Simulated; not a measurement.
# F4Fe2, LC-ωPBE: a self-consistent calculation at fixed positions

Program: an electronic-structure code (development build), plane waves with its own PAW datasets. The cell is a known structure type with other elements put in, at an estimated volume. It was generated, and needn't be a real material.

## Input

Lengths are in Å, energies in eV and positions fractional. Keys for the starting density, mixing and convergence are left out.

```yaml
crystal:
  lattice:
    - [4.749041, 0.0, 0.0]
    - [0.0, 4.749041, 0.0]
    - [0.0, 0.0, 3.198656]
  atoms:
    - { symbol: F, position: [0.305, 0.305, 0.0], spin: 0.0 }
    - { symbol: F, position: [0.195, 0.805, 0.5], spin: 0.0 }
    - { symbol: F, position: [0.695, 0.695, 0.0], spin: 0.0 }
    - { symbol: F, position: [0.805, 0.195, 0.5], spin: 0.0 }
    - { symbol: Fe, position: [0.0, 0.0, 0.0], spin: 4.0 }
    - { symbol: Fe, position: [0.5, 0.5, 0.5], spin: -4.0 }
kpoints:
  mp_grid: { grid: [4, 4, 6], shift: [0, 0, 0] }
magnetization:
  spin_polarized: true
scf:
  occupations: { method: gaussian, width: 0.1702 }
hamiltonian:
  pseudopotentials: { kind: paw }
  xc: lc_wpbe
basis:
  ecutwfc: 420
```

## Result

- Free energy: -12202.2769 eV per cell, -2033.7128 eV per atom (its zero depends on the PAW datasets)
- Energy extrapolated to zero smearing: -12202.2769 eV per cell
- Valence electrons: 60
- k-points at the start of the run: 28
- Spin: collinear
- Total spin moment of the cell: about 0.0 μB

Electrons near each atom are the smooth valence density's integral over a sphere (radii in Å: F 0.96, Fe 1.40). The spheres may overlap, only waves up to 11 Å⁻¹ are summed, and the values aren't ionic charges. The spin moments are the program's own, from other spheres that don't overlap.

| Atom | Electrons | Spin moment, μB |
|---|---|---|
| F 1 | 6.77 | -0.02 |
| F 2 | 6.77 | 0.02 |
| F 3 | 6.77 | -0.02 |
| F 4 | 6.77 | 0.02 |
| Fe 5 | 15.40 | 3.47 |
| Fe 6 | 15.40 | -3.47 |

Long-wave Fourier components of the smooth valence density, as its integral over the cell times exp(-iG·r), in electrons:

| h k l | d, Å | Re | Im |
|---|---|---|---|
| 1 1 0 | 3.358 | 26.5 | 0.00 |
| 1 -1 0 | 3.358 | 26.5 | 0.00 |
| 0 1 1 | 2.653 | 14.1 | 0.00 |
| 0 1 -1 | 2.653 | 14.1 | 0.00 |
| 1 0 1 | 2.653 | 14.1 | 0.00 |
| 1 0 -1 | 2.653 | 14.1 | 0.00 |
| 0 2 0 | 2.374 | 5.11 | 0.00 |
| 2 0 0 | 2.374 | 5.11 | 0.00 |
| 1 1 1 | 2.316 | -16.2 | 0.00 |
| 1 1 -1 | 2.316 | -16.2 | 0.00 |
| 1 -1 1 | 2.316 | 16.2 | 0.00 |
| 1 -1 -1 | 2.316 | 16.2 | 0.00 |
| 1 2 0 | 2.124 | 10.5 | 0.00 |
| 1 -2 0 | 2.124 | -10.5 | 0.00 |

This state isn't known to be the ground state. A hybrid can settle in a wrong state on a partly filled d or f shell, so these values are doubtful.
